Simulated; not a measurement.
# SrSb2O6, PBE: a self-consistent calculation at fixed positions

Program: an electronic-structure code (development build), plane waves with its own PAW datasets. The cell matches entry 2009657 of the Crystallography Open Database, at 1.024 times its volume per atom.

## Input

Lengths are in Å, energies in eV and positions fractional. Keys for the starting density, mixing and convergence are left out.

```yaml
crystal:
  lattice:
    - [2.657539, 4.60299, 0.0]
    - [-2.657539, 4.60299, 0.0]
    - [0.0, 0.0, 5.409335]
  atoms:
    - { symbol: Sr, position: [0.0, 0.0, 0.0] }
    - { symbol: Sb, position: [0.33333, 0.33334, 0.5] }
    - { symbol: Sb, position: [0.66667, 0.66666, 0.5] }
    - { symbol: O, position: [0.3798, 0.6202, 0.3035] }
    - { symbol: O, position: [0.0, 0.3798, 0.3035] }
    - { symbol: O, position: [0.6202, 0.0, 0.3035] }
    - { symbol: O, position: [0.0, 0.6202, 0.6965] }
    - { symbol: O, position: [0.6202, 0.3798, 0.6965] }
    - { symbol: O, position: [0.3798, 0.0, 0.6965] }
kpoints:
  mp_grid: { grid: [4, 4, 4], shift: [0.0, 0.0, 0.0] }
magnetization:
  spin_polarized: false
scf:
  occupations: { method: fermi_dirac, width: 0.0225 }
  lower_state_search: "off"
hamiltonian:
  pseudopotentials: { kind: paw }
  xc: pbe
basis:
  ecutwfc: 420
```

## Result

- Free energy: -19919.4338 eV per cell, -2213.2704 eV per atom (its zero depends on the PAW datasets)
- Energy extrapolated to zero smearing: -19919.4338 eV per cell
- Valence electrons: 76
- k-points at the start of the run: 13
- Spin: not polarised

Electrons near each atom are the smooth valence density's integral over a sphere (radii in Å: Sr 1.40, Sb 1.40, O 0.95). The spheres may overlap, only waves up to 11 Å⁻¹ are summed, and the values aren't ionic charges.

| Atom | Electrons |
|---|---|
| Sr 1 | 7.97 |
| Sb 2 | 14.12 |
| Sb 3 | 14.12 |
| O 4 | 5.79 |
| O 5 | 5.79 |
| O 6 | 5.79 |
| O 7 | 5.79 |
| O 8 | 5.79 |
| O 9 | 5.79 |

Long-wave Fourier components of the smooth valence density, as its integral over the cell times exp(-iG·r), in electrons:

| h k l | d, Å | Re | Im |
|---|---|---|---|
| 0 0 1 | 5.409 | -27.8 | 0.00 |
| 1 1 0 | 4.603 | -9.43 | 0.00 |
| 0 1 0 | 4.603 | -9.43 | 0.00 |
| 1 0 0 | 4.603 | -9.43 | 0.00 |
| 1 1 1 | 3.506 | 16.6 | 0.00 |
| 1 1 -1 | 3.506 | 16.6 | 0.00 |
| 0 1 1 | 3.506 | 16.6 | 0.00 |
| 0 1 -1 | 3.506 | 16.6 | 0.00 |
| 1 0 1 | 3.506 | 16.6 | 0.00 |
| 1 0 -1 | 3.506 | 16.6 | 0.00 |
| 0 0 2 | 2.705 | 0.53 | 0.00 |
| 1 2 0 | 2.658 | 8.14 | 0.00 |
| 1 -1 0 | 2.658 | 8.14 | 0.00 |
| 2 1 0 | 2.658 | 8.14 | 0.00 |

This state isn't known to be the ground state.
